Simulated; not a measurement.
# Cs2InNaF6, a composed functional: a self-consistent calculation at fixed positions

Program: an electronic-structure code (development build), plane waves with its own PAW datasets. The cell is a slab in vacuum. It was generated, and needn't be a real material.

## Input

Lengths are in Å, energies in eV and positions fractional. Keys for the starting density, mixing and convergence are left out.

```yaml
crystal:
  lattice:
    - [6.295972, 0.0, 0.0]
    - [-3.168091, 5.30403, 0.0]
    - [0.0, 0.0, 20.84211265]
  atoms:
    - { symbol: Cs, position: [0.634684, 0.377967, 0.46572845] }
    - { symbol: Cs, position: [0.995263, 0.059239, 0.58396389] }
    - { symbol: In, position: [0.935496, 0.032036, 0.40782814] }
    - { symbol: Na, position: [0.311394, 0.704934, 0.52668051] }
    - { symbol: F, position: [0.506768, 0.553847, 0.5893508] }
    - { symbol: F, position: [0.668252, 0.899017, 0.46264836] }
    - { symbol: F, position: [0.127581, 0.887232, 0.46157542] }
    - { symbol: F, position: [0.9534, 0.539208, 0.59217186] }
    - { symbol: F, position: [0.116242, 0.343978, 0.46411598] }
    - { symbol: F, position: [0.493216, 0.085709, 0.58867485] }
kpoints:
  mp_grid: { grid: [4, 4, 1], shift: [0.0, 0.5, 0.0] }
magnetization:
  spin_polarized: false
scf:
  occupations: { method: fermi_dirac }
  lower_state_search: "off"
hamiltonian:
  pseudopotentials: { kind: paw }
  xc: { exchange: r2scan, correlation: pbe }
efield:
  axis: 3
  dipole_correction: true
basis:
  ecutwfc: 500
```

## Result

- Free energy: -23332.8069 eV per cell, -2333.2807 eV per atom (its zero depends on the PAW datasets)
- Energy extrapolated to zero smearing: -23332.6142 eV per cell
- Valence electrons: 82
- k-points at the start of the run: 8
- Spin: not polarised

Electrons near each atom are the smooth valence density's integral over a sphere (radii in Å: Cs 1.40, In 1.40, Na 1.40, F 0.96). The spheres may overlap, only waves up to 11 Å⁻¹ are summed, and the values aren't ionic charges.

| Atom | Electrons |
|---|---|
| Cs 1 | 6.70 |
| Cs 2 | 6.70 |
| In 3 | 11.76 |
| Na 4 | 8.32 |
| F 5 | 6.58 |
| F 6 | 6.82 |
| F 7 | 6.72 |
| F 8 | 6.56 |
| F 9 | 6.75 |
| F 10 | 6.57 |

Long-wave Fourier components of the smooth valence density, as its integral over the cell times exp(-iG·r), in electrons:

| h k l | d, Å | Re | Im |
|---|---|---|---|
| 0 0 1 | 20.842 | -73.6 | 3.59 |
| 0 0 2 | 10.421 | 51.7 | -5.00 |
| 0 0 3 | 6.947 | -23.9 | 2.85 |
| 1 -1 0 | 5.423 | 5.02 | 8.49 |
| 1 0 0 | 5.405 | 8.11 | 0.03 |
| 0 1 0 | 5.304 | 8.92 | 2.24 |
| 1 -1 1 | 5.248 | 0.63 | -14.0 |
| 1 -1 -1 | 5.248 | -7.72 | -1.84 |
| 1 0 1 | 5.232 | -4.12 | -5.96 |
| 1 0 -1 | 5.232 | -9.01 | 7.93 |
| 0 0 4 | 5.210 | -1.05 | 2.78 |
| 0 1 1 | 5.140 | -9.19 | -10.5 |
| 0 1 -1 | 5.140 | -5.76 | 4.95 |
| 1 -1 2 | 4.811 | -6.85 | 16.7 |

This state isn't known to be the ground state.
